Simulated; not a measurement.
# Pt2Cl4, r2SCAN: a self-consistent calculation at fixed positions

Program: an electronic-structure code (development build), plane waves with its own PAW datasets. The cell is a known structure type with other elements put in, then strained and with its atoms displaced. It was generated, and needn't be a real material.

## Input

Lengths are in Å, energies in eV and positions fractional. Keys for the starting density, mixing and convergence are left out.

```yaml
crystal:
  lattice:
    - [3.820302, -0.143196, -0.041843]
    - [-0.125531, 3.277183, 0.019515]
    - [-0.120807, 0.064271, 10.754176]
  atoms:
    - { symbol: Pt, position: [0.995583, 0.493152, 0.991185] }
    - { symbol: Pt, position: [0.484974, 0.05152, 0.508279] }
    - { symbol: Cl, position: [0.161389, 0.981526, 0.142569] }
    - { symbol: Cl, position: [0.334003, 0.483125, 0.615825] }
    - { symbol: Cl, position: [0.727059, 0.500924, 0.368023] }
    - { symbol: Cl, position: [0.754298, 0.990688, 0.883037] }
kpoints:
  mp_grid: { grid: [5, 6, 2], shift: [0.0, 0.5, 0.0] }
magnetization:
  spin_polarized: false
scf:
  occupations: { method: fermi_dirac, width: 0.1048 }
  lower_state_search: "off"
hamiltonian:
  pseudopotentials: { kind: paw }
  xc: r2scan
basis:
  ecutwfc: 500
```

## Result

- Free energy: -29408.8216 eV per cell, -4901.4703 eV per atom (its zero depends on the PAW datasets)
- Energy extrapolated to zero smearing: -29408.8213 eV per cell
- Valence electrons: 64
- k-points at the start of the run: 30
- Spin: not polarised

Electrons near each atom are the smooth valence density's integral over a sphere (radii in Å: Pt 1.40, Cl 1.28). The spheres may overlap, only waves up to 11 Å⁻¹ are summed, and the values aren't ionic charges.

| Atom | Electrons |
|---|---|
| Pt 1 | 17.22 |
| Pt 2 | 17.54 |
| Cl 3 | 6.26 |
| Cl 4 | 6.85 |
| Cl 5 | 6.29 |
| Cl 6 | 6.49 |

Long-wave Fourier components of the smooth valence density, as the integral over the cell of the density times exp(-iG·r), in electrons:

| h k l | d, Å | Re | Im |
|---|---|---|---|
| 0 0 1 | 10.752 | -0.36 | 0.60 |
| 0 0 2 | 5.376 | 29.6 | 0.21 |
| 1 0 0 | 3.811 | -0.33 | 0.45 |
| 1 0 -1 | 3.617 | 28.3 | 4.86 |
| 0 0 3 | 3.584 | -0.52 | 6.44 |
| 1 0 1 | 3.568 | 27.9 | -0.23 |
| 0 1 0 | 3.270 | -0.62 | -4.00 |
| 1 0 -2 | 3.141 | 12.8 | -2.43 |
| 0 1 1 | 3.138 | -11.1 | 3.67 |
| 0 1 -1 | 3.119 | -12.4 | 4.03 |
| 1 0 2 | 3.078 | -13.4 | 1.58 |
| 0 1 2 | 2.807 | -1.45 | -5.93 |
| 0 1 -2 | 2.781 | -0.47 | -1.64 |
| 0 0 4 | 2.688 | 7.83 | 0.76 |

This state isn't known to be the ground state.
